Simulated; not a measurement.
# W2Ag4O8, r2SCAN: a self-consistent calculation at fixed positions

Program: an electronic-structure code (development build), plane waves with its own PAW datasets. The cell is disordered. It was generated, and needn't be a real material.

## Input

Lengths are in Å, energies in eV and positions fractional. Keys for the starting density, mixing and convergence are left out.

```yaml
crystal:
  lattice:
    - [6.107742, 0.190007, 0.253429]
    - [0.133463, 6.106185, 0.995168]
    - [0.740867, -0.338747, 5.797509]
  atoms:
    - { symbol: W, position: [0.710155, 0.970695, 0.146029] }
    - { symbol: W, position: [0.181324, 0.939312, 0.322035] }
    - { symbol: Ag, position: [0.705744, 0.549016, 0.527208] }
    - { symbol: Ag, position: [0.154997, 0.45526, 0.163615] }
    - { symbol: Ag, position: [0.641094, 0.50368, 0.044069] }
    - { symbol: Ag, position: [0.582212, 0.052818, 0.658228] }
    - { symbol: O, position: [0.907453, 0.252075, 0.849649] }
    - { symbol: O, position: [0.309371, 0.627992, 0.594597] }
    - { symbol: O, position: [0.989422, 0.259335, 0.524682] }
    - { symbol: O, position: [0.032943, 0.521301, 0.73708] }
    - { symbol: O, position: [0.861937, 0.784423, 0.760077] }
    - { symbol: O, position: [0.124056, 0.775849, 0.891376] }
    - { symbol: O, position: [0.189061, 0.141124, 0.723502] }
    - { symbol: O, position: [0.367017, 0.349357, 0.484894] }
kpoints:
  mp_grid: { grid: [3, 3, 3], shift: [0.5, 0.5, 0.0] }
magnetization:
  spin_polarized: false
scf:
  occupations: { method: fermi_dirac, width: 0.0124 }
  lower_state_search: "off"
hamiltonian:
  pseudopotentials: { kind: paw }
  xc: r2scan
basis:
  ecutwfc: 500
```

## Result

- Free energy: -55715.4421 eV per cell, -3979.6744 eV per atom (its zero depends on the PAW datasets)
- Energy extrapolated to zero smearing: -55715.4387 eV per cell
- Valence electrons: 152
- k-points at the start of the run: 14
- Spin: not polarised

Electrons near each atom are the smooth valence density's integral over a sphere (radii in Å: W 1.40, Ag 1.40, O 0.95). The spheres may overlap, only waves up to 11 Å⁻¹ are summed, and the values aren't ionic charges.

| Atom | Electrons |
|---|---|
| W 1 | 11.71 |
| W 2 | 11.59 |
| Ag 3 | 17.86 |
| Ag 4 | 17.81 |
| Ag 5 | 17.87 |
| Ag 6 | 17.84 |
| O 7 | 5.36 |
| O 8 | 5.29 |
| O 9 | 5.36 |
| O 10 | 5.29 |
| O 11 | 5.35 |
| O 12 | 5.28 |
| O 13 | 5.26 |
| O 14 | 5.32 |

Long-wave Fourier components of the smooth valence density, as its integral over the cell times exp(-iG·r), in electrons:

| h k l | d, Å | Re | Im |
|---|---|---|---|
| 0 1 0 | 6.149 | -18.6 | -2.50 |
| 1 0 0 | 6.026 | 0.76 | 12.6 |
| 0 0 1 | 5.747 | -7.90 | 6.39 |
| 1 0 1 | 4.539 | -4.91 | 0.83 |
| 0 1 1 | 4.417 | -5.09 | 12.5 |
| 1 1 0 | 4.398 | -9.89 | -2.14 |
| 1 -1 0 | 4.215 | -0.69 | -1.23 |
| 0 1 -1 | 4.010 | -8.84 | -4.93 |
| 1 0 -1 | 3.861 | 19.9 | 4.78 |
| 1 1 1 | 3.856 | 5.28 | 2.58 |
| 1 -1 1 | 3.476 | 6.16 | -3.43 |
| 1 -1 -1 | 3.327 | -7.02 | 16.8 |
| 1 1 -1 | 3.215 | 6.13 | 13.2 |
| 0 2 0 | 3.074 | 41.5 | -2.94 |

This state isn't known to be the ground state.
